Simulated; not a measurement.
# NiCl2, r2SCANh: a self-consistent calculation at fixed positions

Program: an electronic-structure code (development build), plane waves with its own PAW datasets. The cell is strained, with displaced atoms. It was generated, and needn't be a real material.

## Input

Lengths are in Å, energies in eV and positions fractional. Keys for the starting density, mixing and convergence are left out.

```yaml
crystal:
  lattice:
    - [0.047948, -1.863211, 3.041906]
    - [1.007337, -1.541999, -3.019517]
    - [5.292918, 1.537211, 3.084904]
  atoms:
    - { symbol: Ni, position: [0.955516, 0.060019, 0.978612], spin: 2.0 }
    - { symbol: Cl, position: [0.678659, 0.128316, 0.696086], spin: 0.0 }
    - { symbol: Cl, position: [0.295236, 0.856098, 0.239087], spin: 0.0 }
kpoints:
  mp_grid: { grid: [4, 4, 2], shift: [0, 0, 0] }
magnetization:
  spin_polarized: true
scf:
  occupations: { method: gaussian, width: 0.0163 }
hamiltonian:
  pseudopotentials: { kind: paw }
  xc: r2scanh
basis:
  ecutwfc: 500
```

## Result

The hybrid ran on the mesh above. Its free energy and density were then corrected to a 6×6×3 mesh, by adding the change that an r2SCAN run showed between the two meshes.

- Free energy: -8013.7806 eV per cell, -2671.2602 eV per atom (its zero depends on the PAW datasets)
- Valence electrons: 32
- k-points at the start of the run: 20
- Spin: collinear
- Total spin moment of the cell: about 2.0 μB

Electrons near each atom are the smooth valence density's integral over a sphere (radii in Å: Ni 1.38, Cl 1.28). The spheres may overlap, only waves up to 11 Å⁻¹ are summed, and the values aren't ionic charges. The spin moments are the program's own, from other spheres that don't overlap.

| Atom | Electrons | Spin moment, μB |
|---|---|---|
| Ni 1 | 16.87 | 1.70 |
| Cl 2 | 6.19 | 0.12 |
| Cl 3 | 6.20 | 0.12 |

Long-wave Fourier components of the smooth valence density, as its integral over the cell times exp(-iG·r), in electrons:

| h k l | d, Å | Re | Im |
|---|---|---|---|
| 0 0 1 | 5.943 | 14.6 | 1.90 |
| 1 0 0 | 3.039 | 10.3 | 3.51 |
| 1 -1 1 | 3.035 | 7.94 | 9.20 |
| 0 1 0 | 3.029 | 17.1 | -4.74 |
| 0 0 2 | 2.972 | 6.70 | 0.86 |
| 1 0 1 | 2.945 | 6.39 | 3.67 |
| 0 1 -1 | 2.897 | 6.10 | -5.62 |
| 1 -1 0 | 2.892 | 4.16 | 7.89 |
| 1 -1 2 | 2.547 | 12.1 | 12.1 |
| 0 1 1 | 2.537 | 15.4 | -2.12 |
| 1 0 -1 | 2.518 | 17.0 | 1.17 |
| 1 0 2 | 2.363 | 12.4 | 7.38 |
| 0 1 -2 | 2.319 | 7.47 | -6.36 |
| 1 -1 -1 | 2.311 | 11.9 | 5.52 |

This state isn't known to be the ground state.
